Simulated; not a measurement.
# Pb, PBEsol with spin-orbit coupling: a self-consistent calculation at fixed positions

Program: an electronic-structure code (development build), plane waves with its own PAW datasets. The cell is a known structure type with other elements put in, at an estimated volume. It was generated, and needn't be a real material.

## Input

Lengths are in Å, energies in eV and positions fractional. Keys for the starting density, mixing and convergence are left out.

```yaml
crystal:
  lattice:
    - [0.0, 2.558322, 2.558322]
    - [2.558322, 0.0, 2.558322]
    - [2.558322, 2.558322, 0.0]
  atoms:
    - { symbol: Pb, position: [0.0, 0.0, 0.0] }
kpoints:
  mp_grid: { grid: [6, 6, 6], shift: [0.0, 0.0, 0.0] }
magnetization:
  noncollinear: true
  spin_orbit: true
scf:
  occupations: { method: fermi_dirac }
hamiltonian:
  pseudopotentials: { kind: paw_fr }
  xc: pbesol
basis:
  ecutwfc: 420
```

## Result

- Free energy: -11792.6513 eV per cell, -11792.6513 eV per atom (its zero depends on the PAW datasets)
- Energy extrapolated to zero smearing: -11792.6332 eV per cell
- Valence electrons: 14
- k-points at the start of the run: 16
- Spin: spinor wavefunctions, with every site's spin moment under 0.01 μB

Electrons near each atom are the smooth valence density's integral over a sphere (radii in Å: Pb 1.40). The spheres may overlap, only waves up to 11 Å⁻¹ are summed, and the values aren't ionic charges.

| Atom | Electrons |
|---|---|
| Pb 1 | 11.96 |

Long-wave Fourier components of the smooth valence density, as its integral over the cell times exp(-iG·r), in electrons:

| h k l | d, Å | Re | Im |
|---|---|---|---|
| 0 0 1 | 2.954 | 7.34 | 0.00 |
| 0 1 0 | 2.954 | 7.34 | 0.00 |
| 1 0 0 | 2.954 | 7.34 | 0.00 |
| 1 1 1 | 2.954 | 7.34 | 0.00 |
| 0 1 1 | 2.558 | 6.19 | 0.00 |
| 1 0 1 | 2.558 | 6.19 | 0.00 |
| 1 1 0 | 2.558 | 6.19 | 0.00 |
| 0 1 -1 | 1.809 | 3.52 | 0.00 |
| 1 0 -1 | 1.809 | 3.52 | 0.00 |
| 1 1 2 | 1.809 | 3.52 | 0.00 |
| 1 2 1 | 1.809 | 3.52 | 0.00 |
| 1 -1 0 | 1.809 | 3.52 | 0.00 |
| 2 1 1 | 1.809 | 3.52 | 0.00 |
| 0 1 2 | 1.543 | 2.41 | 0.00 |

This state isn't known to be the ground state.
